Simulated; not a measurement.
# P4Cr2, PBE with spin-orbit coupling: a self-consistent calculation at fixed positions

Program: an electronic-structure code (development build), plane waves with its own PAW datasets. The cell is strained, with displaced atoms. It was generated, and needn't be a real material.

## Input

Lengths are in Å, energies in eV and positions fractional. Keys for the starting density, mixing and convergence are left out.

```yaml
crystal:
  lattice:
    - [0.002666, 2.906099, -0.020103]
    - [4.024567, -1.449441, -0.011383]
    - [-0.568861, 1.493456, -6.054863]
  atoms:
    - { symbol: P, position: [0.650463, 0.835563, 0.616303] }
    - { symbol: P, position: [0.434627, 0.174658, 0.395005] }
    - { symbol: P, position: [0.13806, 0.25859, 0.946306] }
    - { symbol: P, position: [0.862563, 0.78079, 0.039137] }
    - { symbol: Cr, position: [0.834532, 0.380373, 0.707186], spin: 3, spin_axis: [-0.09084, 0.23849, -0.96689] }
    - { symbol: Cr, position: [0.129149, 0.582415, 0.290028], spin: 3, spin_axis: [-0.09084, 0.23849, -0.96689] }
kpoints:
  mp_grid: { grid: [7, 5, 3], shift: [0.0, 0.0, 0.0] }
magnetization:
  noncollinear: true
  spin_orbit: true
scf:
  occupations: { method: cold, width: 0.0489 }
hamiltonian:
  pseudopotentials: { kind: paw_fr }
  xc: pbe
basis:
  ecutwfc: 420
```

## Result

- Free energy: -9779.9482 eV per cell, -1629.9914 eV per atom (its zero depends on the PAW datasets)
- Energy extrapolated to zero smearing: -9779.9482 eV per cell
- Valence electrons: 48
- k-points at the start of the run: 105
- Spin: spinor wavefunctions, with every site's spin moment under 0.01 μB

Electrons near each atom are the smooth valence density's integral over a sphere (radii in Å: P 1.39, Cr 1.40). The spheres may overlap, only waves up to 11 Å⁻¹ are summed, and the values aren't ionic charges.

| Atom | Electrons |
|---|---|
| P 1 | 5.00 |
| P 2 | 5.07 |
| P 3 | 5.54 |
| P 4 | 5.19 |
| Cr 5 | 14.64 |
| Cr 6 | 14.31 |

Long-wave Fourier components of the smooth valence density, as the integral over the cell of the density times exp(-iG·r), in electrons:

| h k l | d, Å | Re | Im |
|---|---|---|---|
| 0 0 1 | 6.047 | -4.98 | 0.49 |
| 0 1 0 | 4.010 | -14.6 | -2.28 |
| 0 1 -1 | 3.487 | -7.74 | -0.66 |
| 0 1 1 | 3.213 | 13.0 | 2.06 |
| 0 0 2 | 3.024 | -13.0 | -0.03 |
| 1 -1 1 | 2.687 | 8.81 | 0.88 |
| 1 0 0 | 2.677 | 10.2 | 1.78 |
| 1 0 1 | 2.658 | -13.3 | -2.07 |
| 1 -1 0 | 2.638 | -14.0 | 0.17 |
| 0 1 -2 | 2.524 | 13.6 | 1.82 |
| 0 1 2 | 2.318 | 8.70 | 0.68 |
| 1 -1 2 | 2.307 | 12.6 | -0.18 |
| 1 0 -1 | 2.282 | 11.4 | 0.58 |
| 1 0 2 | 2.245 | 0.08 | -0.35 |

This state isn't known to be the ground state.
